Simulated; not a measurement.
# As2Mn2Rb2, LDA: a self-consistent calculation at fixed positions

Program: an electronic-structure code (development build), plane waves with its own PAW datasets. The cell matches entry 1521904 of the Crystallography Open Database, at 1.023 times its volume per atom.

## Input

Lengths are in Å, energies in eV and positions fractional. Keys for the starting density, mixing and convergence are left out.

```yaml
crystal:
  lattice:
    - [4.433517, 0.0, 0.0]
    - [0.0, 4.433517, 0.0]
    - [0.0, 0.0, 8.125427]
  atoms:
    - { symbol: As, position: [0.0, 0.5, 0.1884] }
    - { symbol: As, position: [0.5, 0.0, 0.8116] }
    - { symbol: Mn, position: [0.0, 0.0, 0.0] }
    - { symbol: Mn, position: [0.5, 0.5, 0.0] }
    - { symbol: Rb, position: [0.0, 0.5, 0.6434] }
    - { symbol: Rb, position: [0.5, 0.0, 0.3566] }
kpoints:
  mp_grid: { grid: [4, 4, 3], shift: [0.0, 0.0, 0.0] }
magnetization:
  spin_polarized: false
scf:
  occupations: { method: fermi_dirac, width: 0.0202 }
  lower_state_search: "off"
hamiltonian:
  pseudopotentials: { kind: paw }
  xc: lda
basis:
  ecutwfc: 420
```

## Result

- Free energy: -23569.2062 eV per cell, -3928.2010 eV per atom (its zero depends on the PAW datasets)
- Energy extrapolated to zero smearing: -23569.1936 eV per cell
- Valence electrons: 78
- k-points at the start of the run: 12
- Spin: not polarised

Electrons near each atom are the smooth valence density's integral over a sphere (radii in Å: As 1.40, Mn 1.40, Rb 1.40). The spheres may overlap, only waves up to 11 Å⁻¹ are summed, and the values aren't ionic charges.

| Atom | Electrons |
|---|---|
| As 1 | 13.99 |
| As 2 | 13.99 |
| Mn 3 | 14.11 |
| Mn 4 | 14.11 |
| Rb 5 | 7.47 |
| Rb 6 | 7.47 |

Long-wave Fourier components of the smooth valence density, as the integral over the cell of the density times exp(-iG·r), in electrons:

| h k l | d, Å | Re | Im |
|---|---|---|---|
| 0 0 1 | 8.125 | 29.4 | 0.00 |
| 0 0 2 | 4.063 | 4.32 | 0.00 |
| 0 1 1 | 3.892 | 0.00 | 13.1 |
| 0 1 -1 | 3.892 | 0.00 | -13.1 |
| 1 0 1 | 3.892 | 0.00 | -13.1 |
| 1 0 -1 | 3.892 | 0.00 | 13.1 |
| 1 1 0 | 3.135 | -8.27 | 0.00 |
| 1 -1 0 | 3.135 | -8.27 | 0.00 |
| 0 1 2 | 2.995 | 0.00 | 22.0 |
| 0 1 -2 | 2.995 | 0.00 | -22.0 |
| 1 0 2 | 2.995 | 0.00 | -22.0 |
| 1 0 -2 | 2.995 | 0.00 | 22.0 |
| 1 1 1 | 2.925 | 18.1 | 0.00 |
| 1 1 -1 | 2.925 | 18.1 | 0.00 |

This state isn't known to be the ground state. Spin polarisation was switched off, and a magnetic state may lie much lower.
